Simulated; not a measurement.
# PrC, a composed functional: a self-consistent calculation at fixed positions

Program: an electronic-structure code (development build), plane waves with its own PAW datasets. The cell is a known structure type with other elements put in, at an estimated volume. It was generated, and needn't be a real material.

## Input

Lengths are in Å, energies in eV and positions fractional. Keys for the starting density, mixing and convergence are left out.

```yaml
crystal:
  lattice:
    - [0.0, 2.591141, 2.591141]
    - [2.591141, 0.0, 2.591141]
    - [2.591141, 2.591141, 0.0]
  atoms:
    - { symbol: Pr, position: [0.0, 0.0, 0.0] }
    - { symbol: C, position: [0.5, 0.5, 0.5] }
kpoints:
  mp_grid: { grid: [6, 6, 6], shift: [0.0, 0.0, 0.0] }
magnetization:
  spin_polarized: false
scf:
  occupations: { method: gaussian, width: 0.0284 }
  lower_state_search: "off"
hamiltonian:
  pseudopotentials: { kind: paw }
  xc: { exchange: rpbe, correlation: lyp }
basis:
  ecutwfc: 420
```

## Result

- Free energy: -7190.1995 eV per cell, -3595.0998 eV per atom (its zero depends on the PAW datasets)
- Energy extrapolated to zero smearing: -7190.1979 eV per cell
- Valence electrons: 17
- k-points at the start of the run: 16
- Spin: not polarised

Electrons near each atom are the smooth valence density's integral over a sphere (radii in Å: Pr 1.40, C 1.06). The spheres may overlap, only waves up to 11 Å⁻¹ are summed, and the values aren't ionic charges.

| Atom | Electrons |
|---|---|
| Pr 1 | 10.50 |
| C 2 | 3.64 |

Long-wave Fourier components of the smooth valence density, as its integral over the cell times exp(-iG·r), in electrons:

| h k l | d, Å | Re | Im |
|---|---|---|---|
| 0 0 1 | 2.992 | 3.09 | 0.00 |
| 0 1 0 | 2.992 | 3.09 | 0.00 |
| 1 0 0 | 2.992 | 3.09 | 0.00 |
| 1 1 1 | 2.992 | 3.09 | 0.00 |
| 0 1 1 | 2.591 | 6.43 | 0.00 |
| 1 0 1 | 2.591 | 6.43 | 0.00 |
| 1 1 0 | 2.591 | 6.43 | 0.00 |
| 1 1 2 | 1.832 | 2.59 | 0.00 |
| 1 -1 0 | 1.832 | 2.59 | 0.00 |
| 0 1 -1 | 1.832 | 2.59 | 0.00 |
| 1 0 -1 | 1.832 | 2.59 | 0.00 |
| 1 2 1 | 1.832 | 2.59 | 0.00 |
| 2 1 1 | 1.832 | 2.59 | 0.00 |
| 0 2 1 | 1.562 | 0.23 | 0.00 |

This state isn't known to be the ground state.
